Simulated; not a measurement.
# Rb2FeF6Na, PBE: a self-consistent calculation at fixed positions

Program: an electronic-structure code (development build), plane waves with its own PAW datasets. The cell is a known structure type with other elements put in, then strained and with its atoms displaced. It was generated, and needn't be a real material.

## Input

Lengths are in Å, energies in eV and positions fractional. Keys for the starting density, mixing and convergence are left out.

```yaml
crystal:
  lattice:
    - [-0.004204, 4.414772, 4.413327]
    - [4.403372, 0.002958, 4.406164]
    - [4.406286, 4.410523, 4.4e-05]
  atoms:
    - { symbol: Rb, position: [0.276213, 0.227949, 0.187684] }
    - { symbol: Rb, position: [0.775171, 0.769945, 0.709357] }
    - { symbol: Fe, position: [0.988353, 0.010403, 0.033187] }
    - { symbol: F, position: [0.731699, 0.251584, 0.209651] }
    - { symbol: F, position: [0.238021, 0.755042, 0.218797] }
    - { symbol: F, position: [0.190998, 0.735435, 0.855848] }
    - { symbol: F, position: [0.754123, 0.243246, 0.76235] }
    - { symbol: F, position: [0.136533, 0.238824, 0.779018] }
    - { symbol: F, position: [0.772162, 0.76772, 0.264843] }
    - { symbol: Na, position: [0.463956, 0.558248, 0.484192] }
kpoints:
  mp_grid: { grid: [4, 4, 4], shift: [0.0, 0.5, 0.0] }
magnetization:
  spin_polarized: false
scf:
  occupations: { method: fermi_dirac }
  lower_state_search: "off"
hamiltonian:
  pseudopotentials: { kind: paw }
  xc: pbe
basis:
  ecutwfc: 420
```

## Result

- Free energy: -17358.4123 eV per cell, -1735.8412 eV per atom (its zero depends on the PAW datasets)
- Energy extrapolated to zero smearing: -17358.2821 eV per cell
- Valence electrons: 85
- k-points at the start of the run: 32
- Spin: not polarised

Electrons near each atom are the smooth valence density's integral over a sphere (radii in Å: Rb 1.40, Fe 1.40, F 0.96, Na 1.40). The spheres may overlap, only waves up to 11 Å⁻¹ are summed, and the values aren't ionic charges.

| Atom | Electrons |
|---|---|
| Rb 1 | 7.46 |
| Rb 2 | 7.45 |
| Fe 3 | 16.43 |
| F 4 | 6.69 |
| F 5 | 6.69 |
| F 6 | 6.67 |
| F 7 | 6.64 |
| F 8 | 6.74 |
| F 9 | 6.68 |
| Na 10 | 8.27 |

Long-wave Fourier components of the smooth valence density, as its integral over the cell times exp(-iG·r), in electrons:

| h k l | d, Å | Re | Im |
|---|---|---|---|
| 1 0 0 | 5.097 | 13.6 | 1.34 |
| 1 1 1 | 5.091 | 14.7 | -1.46 |
| 0 0 1 | 5.091 | 14.6 | -4.48 |
| 0 1 0 | 5.086 | 9.16 | 1.88 |
| 1 0 1 | 4.411 | 19.5 | -0.22 |
| 1 1 0 | 4.410 | 22.9 | 1.88 |
| 0 1 1 | 4.407 | 22.4 | -8.63 |
| 2 1 1 | 3.121 | 19.7 | -0.74 |
| 1 0 -1 | 3.120 | 19.1 | -8.65 |
| 1 -1 0 | 3.118 | 13.4 | 4.62 |
| 1 1 2 | 3.117 | 15.9 | -0.81 |
| 0 1 -1 | 3.116 | 13.1 | -2.43 |
| 1 2 1 | 3.115 | 16.2 | -5.51 |
| 2 1 0 | 2.662 | -0.51 | -2.24 |

This state isn't known to be the ground state.
